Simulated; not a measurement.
# V2Br6Rb2, r2SCAN +U: a self-consistent calculation at fixed positions

Program: an electronic-structure code (development build), plane waves with its own PAW datasets. The cell is a known structure type with other elements put in, then strained and with its atoms displaced. It was generated, and needn't be a real material.

## Input

Lengths are in Å, energies in eV and positions fractional. Keys for the starting density, mixing and convergence are left out.

```yaml
crystal:
  lattice:
    - [3.77981, 6.52957, -0.093939]
    - [-3.817147, 6.551127, -0.088399]
    - [-0.004741, -0.090086, 6.506469]
  atoms:
    - { symbol: V, position: [0.002599, 0.016454, 0.042267] }
    - { symbol: V, position: [0.974917, 0.022465, 0.522172] }
    - { symbol: Br, position: [0.148211, 0.168474, 0.224241] }
    - { symbol: Br, position: [0.843649, 0.330729, 0.76324] }
    - { symbol: Br, position: [0.661354, 0.16586, 0.302125] }
    - { symbol: Br, position: [0.805768, 0.850711, 0.749409] }
    - { symbol: Br, position: [0.176725, 0.684872, 0.250255] }
    - { symbol: Br, position: [0.362891, 0.819308, 0.724711] }
    - { symbol: Rb, position: [0.328036, 0.355542, 0.78133] }
    - { symbol: Rb, position: [0.645619, 0.692643, 0.250624] }
kpoints:
  mp_grid: { grid: [3, 3, 3], shift: [0.0, 0.0, 0.5] }
magnetization:
  spin_polarized: false
scf:
  occupations: { method: fermi_dirac }
  lower_state_search: "off"
hamiltonian:
  pseudopotentials: { kind: paw }
  xc: r2scan
  hubbard:
    projectors: all-electron-ortho-atomic
    sites: [{ species: V, l: d, u_eff: 5.8 }]
basis:
  ecutwfc: 500
```

## Result

- Free energy: -29151.0754 eV per cell, -2915.1075 eV per atom (its zero depends on the PAW datasets)
- Energy extrapolated to zero smearing: -29151.0381 eV per cell
- Valence electrons: 86
- k-points at the start of the run: 14
- Spin: not polarised

Electrons near each atom are the smooth valence density's integral over a sphere (radii in Å: V 1.40, Br 1.40, Rb 1.40). The spheres may overlap, only waves up to 11 Å⁻¹ are summed, and the values aren't ionic charges.

| Atom | Electrons |
|---|---|
| V 1 | 11.87 |
| V 2 | 11.74 |
| Br 3 | 6.27 |
| Br 4 | 6.17 |
| Br 5 | 6.18 |
| Br 6 | 6.12 |
| Br 7 | 6.15 |
| Br 8 | 6.10 |
| Rb 9 | 7.43 |
| Rb 10 | 7.43 |

Eigenvalues of the Hubbard occupation matrices (for one spin):

- V 1 3d: 0.04 0.07 0.14 0.56 0.99
- V 2 3d: 0.03 0.08 0.12 0.57 0.99

Long-wave Fourier components of the smooth valence density, as its integral over the cell times exp(-iG·r), in electrons:

| h k l | d, Å | Re | Im |
|---|---|---|---|
| 0 1 0 | 6.585 | 22.4 | -1.47 |
| 1 0 0 | 6.553 | 19.4 | 1.93 |
| 1 1 0 | 6.538 | 22.1 | -2.09 |
| 0 0 1 | 6.505 | -0.34 | -1.17 |
| 1 1 -1 | 4.677 | 0.93 | 0.32 |
| 0 1 -1 | 4.657 | -4.55 | 2.03 |
| 1 0 -1 | 4.652 | 0.75 | -2.13 |
| 0 1 1 | 4.599 | 0.71 | -3.97 |
| 1 0 1 | 4.581 | 1.97 | -5.71 |
| 1 1 1 | 4.549 | -4.96 | -4.37 |
| 1 -1 0 | 3.798 | 20.4 | 8.91 |
| 1 2 0 | 3.790 | 20.9 | -4.41 |
| 2 1 0 | 3.772 | 21.2 | -1.90 |
| 1 2 -1 | 3.309 | -2.39 | 0.14 |

A later search on this cell and these settings reached a state 3.8 meV per atom lower, so the state above isn't the ground state.
